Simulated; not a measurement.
# Si2Se2Hf2, PBE0: a self-consistent calculation at fixed positions

Program: an electronic-structure code (development build), plane waves with its own PAW datasets. The cell is a known structure type with other elements put in, then strained and with its atoms displaced. It was generated, and needn't be a real material.

## Input

Lengths are in Å, energies in eV and positions fractional. Keys for the starting density, mixing and convergence are left out.

```yaml
crystal:
  lattice:
    - [3.680652, 0.012597, -0.017336]
    - [0.012597, 3.67511, -0.00244]
    - [-0.0394, -0.005546, 8.370788]
  atoms:
    - { symbol: Si, position: [0.006489, 0.998231, 0.029947] }
    - { symbol: Si, position: [0.36946, 0.480586, 0.998493] }
    - { symbol: Se, position: [0.907074, 0.588905, 0.607495] }
    - { symbol: Se, position: [0.466483, 0.997697, 0.361899] }
    - { symbol: Hf, position: [0.026436, 0.492657, 0.251717] }
    - { symbol: Hf, position: [0.505379, 0.987776, 0.748514] }
kpoints:
  mp_grid: { grid: [3, 3, 1], shift: [0, 0, 0] }
magnetization:
  spin_polarized: false
scf:
  occupations: { method: fermi_dirac, width: 0.0293 }
hamiltonian:
  pseudopotentials: { kind: paw }
  xc: pbe0
basis:
  ecutwfc: 420
```

## Result

The hybrid ran on the mesh above. Its free energy and density were then corrected to a 5×5×2 mesh, by adding the change that a PBE run showed between the two meshes.

- Free energy: -43656.5873 eV per cell, -7276.0979 eV per atom (its zero depends on the PAW datasets)
- Valence electrons: 92
- k-points at the start of the run: 5
- Spin: not polarised

Electrons near each atom are the smooth valence density's integral over a sphere (radii in Å: Si 1.40, Se 1.40, Hf 1.40). The spheres may overlap, only waves up to 11 Å⁻¹ are summed, and the values aren't ionic charges.

| Atom | Electrons |
|---|---|
| Si 1 | 3.73 |
| Si 2 | 3.72 |
| Se 3 | 15.27 |
| Se 4 | 15.25 |
| Hf 5 | 24.14 |
| Hf 6 | 23.88 |

Long-wave Fourier components of the smooth valence density, as its integral over the cell times exp(-iG·r), in electrons:

| h k l | d, Å | Re | Im |
|---|---|---|---|
| 0 0 1 | 8.370 | -15.2 | -2.71 |
| 0 0 2 | 4.185 | -36.5 | -0.57 |
| 1 0 0 | 3.680 | -1.40 | 0.23 |
| 0 1 0 | 3.675 | 1.76 | 7.09 |
| 1 0 -1 | 3.381 | 9.96 | 17.8 |
| 0 1 -1 | 3.367 | 6.26 | -26.8 |
| 0 1 1 | 3.363 | -5.90 | 16.5 |
| 1 0 1 | 3.357 | -9.48 | -26.9 |
| 0 0 3 | 2.790 | 15.8 | 3.61 |
| 1 0 -2 | 2.777 | -3.85 | 21.3 |
| 0 1 -2 | 2.763 | -8.82 | -17.3 |
| 0 1 2 | 2.760 | 1.77 | 18.4 |
| 1 0 2 | 2.751 | 11.7 | -15.0 |
| 1 1 0 | 2.610 | -49.6 | -0.67 |

This state isn't known to be the ground state.
